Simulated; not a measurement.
# O8As2Dy2, PBE: a self-consistent calculation at fixed positions

Program: an electronic-structure code (development build), plane waves with its own PAW datasets. The cell is strained, with displaced atoms. It was generated, and needn't be a real material.

## Input

Lengths are in Å, energies in eV and positions fractional. Keys for the starting density, mixing and convergence are left out.

```yaml
crystal:
  lattice:
    - [-3.783199, 3.692971, 3.166915]
    - [3.606399, -3.82549, 3.117303]
    - [3.646781, 3.689072, -3.31539]
  atoms:
    - { symbol: O, position: [0.505599, 0.327364, 0.187675] }
    - { symbol: O, position: [0.073981, 0.394595, 0.317068] }
    - { symbol: O, position: [0.145454, 0.32881, 0.815199] }
    - { symbol: O, position: [0.071251, 0.753299, 0.672022] }
    - { symbol: O, position: [0.228961, 0.918323, 0.310534] }
    - { symbol: O, position: [0.682579, 0.495393, 0.82075] }
    - { symbol: O, position: [0.609227, 0.918592, 0.68841] }
    - { symbol: O, position: [0.672499, 0.85664, 0.188923] }
    - { symbol: As, position: [0.506774, 0.500361, 0.001379] }
    - { symbol: As, position: [0.244947, 0.753178, 0.498069] }
    - { symbol: Dy, position: [0.996395, 0.995668, 0.000564] }
    - { symbol: Dy, position: [0.741537, 0.243212, 0.485147] }
kpoints:
  mp_grid: { grid: [4, 4, 4], shift: [0.0, 0.0, 0.0] }
magnetization:
  spin_polarized: false
scf:
  occupations: { method: fermi_dirac }
  lower_state_search: "off"
hamiltonian:
  pseudopotentials: { kind: paw }
  xc: pbe
basis:
  ecutwfc: 420
```

## Result

- Free energy: -35460.8245 eV per cell, -2955.0687 eV per atom (its zero depends on the PAW datasets)
- Energy extrapolated to zero smearing: -35459.9924 eV per cell
- Valence electrons: 118
- k-points at the start of the run: 36
- Spin: not polarised

Electrons near each atom are the smooth valence density's integral over a sphere (radii in Å: O 0.95, As 1.40, Dy 1.40). The spheres may overlap, only waves up to 11 Å⁻¹ are summed, and the values aren't ionic charges.

| Atom | Electrons |
|---|---|
| O 1 | 5.70 |
| O 2 | 5.79 |
| O 3 | 5.72 |
| O 4 | 5.76 |
| O 5 | 5.72 |
| O 6 | 5.72 |
| O 7 | 5.71 |
| O 8 | 5.80 |
| As 9 | 16.20 |
| As 10 | 16.32 |
| Dy 11 | 17.78 |
| Dy 12 | 17.77 |

Long-wave Fourier components of the smooth valence density, as its integral over the cell times exp(-iG·r), in electrons:

| h k l | d, Å | Re | Im |
|---|---|---|---|
| 1 -1 0 | 5.270 | 0.28 | -1.33 |
| 0 0 1 | 5.068 | -0.18 | -2.18 |
| 0 1 -1 | 4.882 | 3.15 | 2.89 |
| 1 0 -1 | 4.880 | 1.56 | -1.65 |
| 1 0 0 | 4.680 | 2.73 | 3.54 |
| 0 1 0 | 4.614 | 2.79 | -1.38 |
| 1 -1 1 | 3.687 | 56.2 | 1.52 |
| 1 -1 -1 | 3.620 | 56.5 | -0.90 |
| 1 1 -1 | 3.136 | -0.52 | 0.62 |
| 1 -2 1 | 2.963 | -4.93 | -4.34 |
| 2 -1 -1 | 2.961 | -2.88 | -4.41 |
| 0 1 -2 | 2.951 | -6.53 | 5.05 |
| 1 0 -2 | 2.934 | -1.54 | -3.81 |
| 2 -1 0 | 2.932 | -5.06 | 4.70 |

This state isn't known to be the ground state.
